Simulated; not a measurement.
# LuS2Cs, PBE: a self-consistent calculation at fixed positions

Program: an electronic-structure code (development build), plane waves with its own PAW datasets. The cell is a known structure type with other elements put in, then strained and with its atoms displaced. It was generated, and needn't be a real material.

## Input

Lengths are in Å, energies in eV and positions fractional. Keys for the starting density, mixing and convergence are left out.

```yaml
crystal:
  lattice:
    - [1.990419, 3.453658, -0.005738]
    - [-2.005854, 3.46257, -0.000381]
    - [-0.005073, -2.312148, 7.616053]
  atoms:
    - { symbol: Lu, position: [0.482903, 0.505606, 0.485099] }
    - { symbol: S, position: [0.237799, 0.224574, 0.680529] }
    - { symbol: S, position: [0.787479, 0.751958, 0.316704] }
    - { symbol: Cs, position: [0.014494, 0.998362, 0.998644] }
kpoints:
  mp_grid: { grid: [5, 5, 3], shift: [0.5, 0.5, 0.5] }
magnetization:
  spin_polarized: false
scf:
  occupations: { method: fermi_dirac }
  lower_state_search: "off"
hamiltonian:
  pseudopotentials: { kind: paw }
  xc: pbe
basis:
  ecutwfc: 420
```

## Result

- Free energy: -22214.2856 eV per cell, -5553.5714 eV per atom (its zero depends on the PAW datasets)
- Energy extrapolated to zero smearing: -22214.2856 eV per cell
- Valence electrons: 46
- k-points at the start of the run: 38
- Spin: not polarised

Electrons near each atom are the smooth valence density's integral over a sphere (radii in Å: Lu 1.40, S 1.32, Cs 1.40). The spheres may overlap, only waves up to 11 Å⁻¹ are summed, and the values aren't ionic charges.

| Atom | Electrons |
|---|---|
| Lu 1 | 22.87 |
| S 2 | 5.40 |
| S 3 | 5.49 |
| Cs 4 | 6.74 |

Long-wave Fourier components of the smooth valence density, as its integral over the cell times exp(-iG·r), in electrons:

| h k l | d, Å | Re | Im |
|---|---|---|---|
| 0 0 1 | 7.614 | -20.2 | -2.10 |
| 0 0 2 | 3.807 | 18.4 | 3.57 |
| 0 1 0 | 3.428 | -14.0 | 0.74 |
| 1 1 -1 | 3.420 | -13.3 | 0.03 |
| 1 0 0 | 3.413 | -13.4 | -2.39 |
| 0 1 -1 | 3.316 | 15.6 | -2.72 |
| 1 0 -1 | 3.309 | 15.6 | 0.45 |
| 1 1 0 | 3.308 | 15.5 | 1.05 |
| 0 1 1 | 2.965 | 24.6 | 1.43 |
| 1 1 -2 | 2.960 | 24.2 | -2.33 |
| 1 0 1 | 2.951 | 23.9 | 2.82 |
| 0 1 -2 | 2.760 | -10.3 | 3.78 |
| 1 0 -2 | 2.759 | -10.9 | 0.73 |
| 1 1 1 | 2.755 | -10.8 | -2.86 |

This state isn't known to be the ground state.
